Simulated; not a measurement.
# Os4Se8, PBE: a self-consistent calculation at fixed positions

Program: an electronic-structure code (development build), plane waves with its own PAW datasets. The cell is strained, with displaced atoms. It was generated, and needn't be a real material.

## Input

Lengths are in Å, energies in eV and positions fractional. Keys for the starting density, mixing and convergence are left out.

```yaml
crystal:
  lattice:
    - [5.928737, 0.059474, 0.002024]
    - [0.059474, 5.952855, -0.034197]
    - [0.002024, -0.034197, 5.922451]
  atoms:
    - { symbol: Os, position: [0.007784, 0.014614, 0.998539] }
    - { symbol: Os, position: [0.511797, 0.979675, 0.507859] }
    - { symbol: Os, position: [0.495156, 0.488119, 0.977363] }
    - { symbol: Os, position: [0.982295, 0.488287, 0.511541] }
    - { symbol: Se, position: [0.370146, 0.377461, 0.363087] }
    - { symbol: Se, position: [0.110482, 0.639521, 0.900415] }
    - { symbol: Se, position: [0.855889, 0.150645, 0.629264] }
    - { symbol: Se, position: [0.630713, 0.891911, 0.1358] }
    - { symbol: Se, position: [0.589049, 0.613284, 0.62524] }
    - { symbol: Se, position: [0.880368, 0.371632, 0.126504] }
    - { symbol: Se, position: [0.118006, 0.876284, 0.386491] }
    - { symbol: Se, position: [0.379611, 0.110355, 0.876882] }
kpoints:
  mp_grid: { grid: [3, 3, 3], shift: [0.0, 0.5, 0.5] }
magnetization:
  spin_polarized: false
scf:
  occupations: { method: fermi_dirac }
  lower_state_search: "off"
hamiltonian:
  pseudopotentials: { kind: paw }
  xc: pbe
basis:
  ecutwfc: 420
```

## Result

- Free energy: -89291.0849 eV per cell, -7440.9237 eV per atom (its zero depends on the PAW datasets)
- Energy extrapolated to zero smearing: -89291.0684 eV per cell
- Valence electrons: 192
- k-points at the start of the run: 14
- Spin: not polarised

Electrons near each atom are the smooth valence density's integral over a sphere (radii in Å: Os 1.40, Se 1.40). The spheres may overlap, only waves up to 11 Å⁻¹ are summed, and the values aren't ionic charges.

| Atom | Electrons |
|---|---|
| Os 1 | 15.24 |
| Os 2 | 15.24 |
| Os 3 | 15.13 |
| Os 4 | 15.13 |
| Se 5 | 15.22 |
| Se 6 | 15.34 |
| Se 7 | 15.50 |
| Se 8 | 15.30 |
| Se 9 | 15.57 |
| Se 10 | 15.39 |
| Se 11 | 15.19 |
| Se 12 | 15.43 |

Long-wave Fourier components of the smooth valence density, as its integral over the cell times exp(-iG·r), in electrons:

| h k l | d, Å | Re | Im |
|---|---|---|---|
| 0 1 0 | 5.952 | 0.43 | -3.20 |
| 1 0 0 | 5.928 | -1.26 | 1.47 |
| 0 0 1 | 5.922 | 1.05 | 1.45 |
| 1 1 0 | 4.243 | 3.61 | -1.75 |
| 0 1 -1 | 4.222 | 1.38 | -0.01 |
| 1 0 1 | 4.191 | 2.38 | -6.48 |
| 1 0 -1 | 4.188 | 3.78 | 0.74 |
| 0 1 1 | 4.174 | 1.95 | -2.80 |
| 1 -1 0 | 4.159 | -4.98 | 2.39 |
| 1 1 -1 | 3.461 | 1.63 | -0.16 |
| 1 1 1 | 3.437 | 9.45 | 8.59 |
| 1 -1 1 | 3.417 | 9.61 | -5.92 |
| 1 -1 -1 | 3.389 | 5.64 | -2.19 |
| 0 2 0 | 2.976 | 36.1 | 4.21 |

This state isn't known to be the ground state.
